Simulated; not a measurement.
# MgPbLi2, PBE: a self-consistent calculation at fixed positions

Program: an electronic-structure code (development build), plane waves with its own PAW datasets. The cell matches entry 1522014 of the Crystallography Open Database, at 0.996 times its volume per atom.

## Input

Lengths are in Å, energies in eV and positions fractional. Keys for the starting density, mixing and convergence are left out.

```yaml
crystal:
  lattice:
    - [0.0, 3.385669, 3.385669]
    - [3.385669, 0.0, 3.385669]
    - [3.385669, 3.385669, 0.0]
  atoms:
    - { symbol: Mg, position: [0.0, 0.0, 0.0] }
    - { symbol: Pb, position: [0.5, 0.5, 0.5] }
    - { symbol: Li, position: [0.25, 0.25, 0.25] }
    - { symbol: Li, position: [0.75, 0.75, 0.75] }
kpoints:
  mp_grid: { grid: [5, 5, 5], shift: [0.0, 0.0, 0.0] }
magnetization:
  spin_polarized: false
scf:
  occupations: { method: fermi_dirac }
  lower_state_search: "off"
hamiltonian:
  pseudopotentials: { kind: paw }
  xc: pbe
basis:
  ecutwfc: 420
```

## Result

- Free energy: -14240.6136 eV per cell, -3560.1534 eV per atom (its zero depends on the PAW datasets)
- Energy extrapolated to zero smearing: -14240.5920 eV per cell
- Valence electrons: 30
- k-points at the start of the run: 10
- Spin: not polarised

Electrons near each atom are the smooth valence density's integral over a sphere (radii in Å: Mg 1.40, Pb 1.40, Li 1.40). The spheres may overlap, only waves up to 11 Å⁻¹ are summed, and the values aren't ionic charges.

| Atom | Electrons |
|---|---|
| Mg 1 | 8.83 |
| Pb 2 | 12.12 |
| Li 3 | 2.72 |
| Li 4 | 2.72 |

Long-wave Fourier components of the smooth valence density, as its integral over the cell times exp(-iG·r), in electrons:

| h k l | d, Å | Re | Im |
|---|---|---|---|
| 0 0 1 | 3.909 | -1.64 | 0.00 |
| 0 1 0 | 3.909 | -1.64 | 0.00 |
| 1 0 0 | 3.909 | -1.64 | 0.00 |
| 1 1 1 | 3.909 | -1.64 | 0.00 |
| 0 1 1 | 3.386 | 11.9 | 0.00 |
| 1 0 1 | 3.386 | 11.9 | 0.00 |
| 1 1 0 | 3.386 | 11.9 | 0.00 |
| 0 1 -1 | 2.394 | 15.2 | 0.00 |
| 1 0 -1 | 2.394 | 15.2 | 0.00 |
| 1 1 2 | 2.394 | 15.2 | 0.00 |
| 1 2 1 | 2.394 | 15.2 | 0.00 |
| 1 -1 0 | 2.394 | 15.2 | 0.00 |
| 2 1 1 | 2.394 | 15.2 | 0.00 |
| 0 1 2 | 2.042 | 1.48 | 0.00 |

This state isn't known to be the ground state.
